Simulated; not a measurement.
# La2Mg2O6, PBEsol: a self-consistent calculation at fixed positions

Program: an electronic-structure code (development build), plane waves with its own PAW datasets. The cell is a known structure type with other elements put in, at an estimated volume. It was generated, and needn't be a real material.

## Input

Lengths are in Å, energies in eV and positions fractional. Keys for the starting density, mixing and convergence are left out.

```yaml
crystal:
  lattice:
    - [2.903253, 1.676192, 4.705]
    - [-2.903253, 1.676192, 4.705]
    - [0.0, -3.352385, 4.705]
  atoms:
    - { symbol: La, position: [0.25, 0.25, 0.25] }
    - { symbol: La, position: [0.75, 0.75, 0.75] }
    - { symbol: Mg, position: [0.0, 0.0, 0.0] }
    - { symbol: Mg, position: [0.5, 0.5, 0.5] }
    - { symbol: O, position: [0.30786, 0.19204, 0.75] }
    - { symbol: O, position: [0.75, 0.30786, 0.19204] }
    - { symbol: O, position: [0.19204, 0.75, 0.30786] }
    - { symbol: O, position: [0.69214, 0.80796, 0.25] }
    - { symbol: O, position: [0.25, 0.69214, 0.80796] }
    - { symbol: O, position: [0.80796, 0.25, 0.69214] }
kpoints:
  mp_grid: { grid: [4, 4, 4], shift: [0.5, 0.5, 0.5] }
magnetization:
  spin_polarized: false
scf:
  occupations: { method: fermi_dirac }
  lower_state_search: "off"
hamiltonian:
  pseudopotentials: { kind: paw }
  xc: pbesol
basis:
  ecutwfc: 420
```

## Result

- Free energy: -19521.9117 eV per cell, -1952.1912 eV per atom (its zero depends on the PAW datasets)
- Energy extrapolated to zero smearing: -19521.7415 eV per cell
- Valence electrons: 78
- k-points at the start of the run: 12
- Spin: not polarised

Electrons near each atom are the smooth valence density's integral over a sphere (radii in Å: La 1.40, Mg 1.40, O 0.95). The spheres may overlap, only waves up to 11 Å⁻¹ are summed, and the values aren't ionic charges.

| Atom | Electrons |
|---|---|
| La 1 | 8.03 |
| La 2 | 8.03 |
| Mg 3 | 9.79 |
| Mg 4 | 9.78 |
| O 5 | 5.55 |
| O 6 | 5.55 |
| O 7 | 5.55 |
| O 8 | 5.55 |
| O 9 | 5.55 |
| O 10 | 5.55 |

Long-wave Fourier components of the smooth valence density, as its integral over the cell times exp(-iG·r), in electrons:

| h k l | d, Å | Re | Im |
|---|---|---|---|
| 1 1 1 | 4.705 | 0.02 | 0.00 |
| 0 1 1 | 4.095 | 13.1 | 0.00 |
| 1 0 1 | 4.095 | 13.1 | 0.00 |
| 1 1 0 | 4.095 | 13.1 | 0.00 |
| 0 1 -1 | 2.903 | 11.7 | 0.00 |
| 1 0 -1 | 2.903 | 11.7 | 0.00 |
| 1 -1 0 | 2.903 | 11.7 | 0.00 |
| 1 1 2 | 2.889 | 13.9 | 0.00 |
| 1 2 1 | 2.889 | 13.9 | 0.00 |
| 2 1 1 | 2.889 | 13.9 | 0.00 |
| 0 1 2 | 2.471 | -10.6 | 0.00 |
| 1 0 2 | 2.471 | 10.6 | 0.00 |
| 0 2 1 | 2.471 | 10.6 | 0.00 |
| 1 2 0 | 2.471 | -10.6 | 0.00 |

This state isn't known to be the ground state.
